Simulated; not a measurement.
# Bi4S4Br4, r2SCAN: a self-consistent calculation at fixed positions

Program: an electronic-structure code (development build), plane waves with its own PAW datasets. The cell is strained, with displaced atoms. It was generated, and needn't be a real material.

## Input

Lengths are in Å, energies in eV and positions fractional. Keys for the starting density, mixing and convergence are left out.

```yaml
crystal:
  lattice:
    - [8.042761, 0.034266, -0.038556]
    - [0.041444, 9.591888, -0.006528]
    - [-0.019278, -0.002699, 4.043873]
  atoms:
    - { symbol: Bi, position: [0.129938, 0.134581, 0.232294] }
    - { symbol: Bi, position: [0.856464, 0.84946, 0.776934] }
    - { symbol: Bi, position: [0.650281, 0.376333, 0.247466] }
    - { symbol: Bi, position: [0.35169, 0.640328, 0.722108] }
    - { symbol: S, position: [0.798678, 0.036564, 0.233301] }
    - { symbol: S, position: [0.186708, 0.971335, 0.800796] }
    - { symbol: S, position: [0.313482, 0.452869, 0.223366] }
    - { symbol: S, position: [0.696345, 0.539399, 0.737432] }
    - { symbol: Br, position: [0.466436, 0.82289, 0.229247] }
    - { symbol: Br, position: [0.510164, 0.165519, 0.775994] }
    - { symbol: Br, position: [0.97297, 0.697927, 0.289987] }
    - { symbol: Br, position: [0.025183, 0.30961, 0.764689] }
kpoints:
  mp_grid: { grid: [3, 2, 5], shift: [0.5, 0.5, 0.0] }
magnetization:
  spin_polarized: false
scf:
  occupations: { method: gaussian, width: 0.0105 }
  lower_state_search: "off"
hamiltonian:
  pseudopotentials: { kind: paw }
  xc: r2scan
basis:
  ecutwfc: 500
```

## Result

- Free energy: -64443.2546 eV per cell, -5370.2712 eV per atom (its zero depends on the PAW datasets)
- Energy extrapolated to zero smearing: -64443.2546 eV per cell
- Valence electrons: 112
- k-points at the start of the run: 15
- Spin: not polarised

Electrons near each atom are the smooth valence density's integral over a sphere (radii in Å: Bi 1.40, S 1.32, Br 1.40). The spheres may overlap, only waves up to 11 Å⁻¹ are summed, and the values aren't ionic charges.

| Atom | Electrons |
|---|---|
| Bi 1 | 12.77 |
| Bi 2 | 12.69 |
| Bi 3 | 12.64 |
| Bi 4 | 12.60 |
| S 5 | 5.26 |
| S 6 | 5.39 |
| S 7 | 5.26 |
| S 8 | 5.34 |
| Br 9 | 6.12 |
| Br 10 | 6.07 |
| Br 11 | 6.23 |
| Br 12 | 6.18 |

Long-wave Fourier components of the smooth valence density, as its integral over the cell times exp(-iG·r), in electrons:

| h k l | d, Å | Re | Im |
|---|---|---|---|
| 0 1 0 | 9.592 | 0.57 | 1.53 |
| 1 0 0 | 8.042 | 1.41 | 0.29 |
| 1 1 0 | 6.189 | 16.8 | -2.03 |
| 1 -1 0 | 6.137 | 18.5 | -0.91 |
| 0 2 0 | 4.796 | -4.28 | -0.39 |
| 1 2 0 | 4.135 | -26.0 | 0.30 |
| 1 -2 0 | 4.104 | 19.0 | 0.99 |
| 0 0 1 | 4.044 | 3.74 | -0.23 |
| 2 0 0 | 4.021 | -4.07 | 0.97 |
| 0 1 -1 | 3.728 | 21.9 | -2.22 |
| 0 1 1 | 3.724 | -13.0 | -2.47 |
| 2 1 0 | 3.720 | -27.0 | -1.85 |
| 2 -1 0 | 3.697 | 32.8 | 0.72 |
| 1 0 -1 | 3.627 | 0.23 | 0.37 |

This state isn't known to be the ground state.
